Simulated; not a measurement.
# H2, PBE: a self-consistent calculation at fixed positions

Program: an electronic-structure code (development build), plane waves with its own PAW datasets. The system is an isolated atom, molecule or cluster in a periodic box.

## Input

Lengths are in Å, energies in eV and positions fractional. Keys for the starting density, mixing and convergence are left out.

```yaml
crystal:
  lattice:
    - [9.871578, 0.0, 0.0]
    - [0.0, 7.269598, 0.0]
    - [0.0, 0.0, 7.961848]
  atoms:
    - { symbol: H, position: [0.498253, 0.621755, 0.092798] }
    - { symbol: H, position: [0.523768, 0.567337, 0.158235] }
kpoints:
  mp_grid: { grid: [1, 1, 1], shift: [0.0, 0.0, 0.0] }
magnetization:
  spin_polarized: false
scf:
  occupations: { method: fermi_dirac }
  lower_state_search: "off"
hamiltonian:
  pseudopotentials: { kind: paw }
  xc: pbe
basis:
  ecutwfc: 420
```

## Result

- Free energy: -31.6982 eV per cell, -15.8491 eV per atom (its zero depends on the PAW datasets)
- Energy extrapolated to zero smearing: -31.6982 eV per cell
- Valence electrons: 2
- k-points at the start of the run: 1
- Spin: not polarised

Electrons near each atom are the smooth valence density's integral over a sphere (radii in Å: H 0.66). The spheres may overlap, only waves up to 11 Å⁻¹ are summed, and the values aren't ionic charges.

| Atom | Electrons |
|---|---|
| H 1 | 0.83 |
| H 2 | 0.83 |

Long-wave Fourier components of the smooth valence density, as its integral over the cell times exp(-iG·r), in electrons:

| h k l | d, Å | Re | Im |
|---|---|---|---|
| 1 0 0 | 9.872 | -1.91 | 0.13 |
| 0 0 1 | 7.962 | 1.30 | -1.31 |
| 0 1 0 | 7.270 | -1.52 | 1.03 |
| 1 0 1 | 6.197 | -1.15 | 1.33 |
| 1 0 -1 | 6.197 | -1.35 | -1.18 |
| 1 1 0 | 5.854 | 1.40 | -1.09 |
| 1 -1 0 | 5.854 | 1.51 | 0.87 |
| 0 1 1 | 5.369 | -0.33 | 1.71 |
| 0 1 -1 | 5.369 | -1.64 | -0.32 |
| 2 0 0 | 4.936 | 1.67 | -0.23 |
| 1 1 1 | 4.716 | 0.20 | -1.65 |
| 1 1 -1 | 4.716 | 1.62 | 0.20 |
| 1 -1 1 | 4.716 | 1.52 | -0.41 |
| 1 -1 -1 | 4.716 | 0.42 | 1.62 |

This state isn't known to be the ground state.
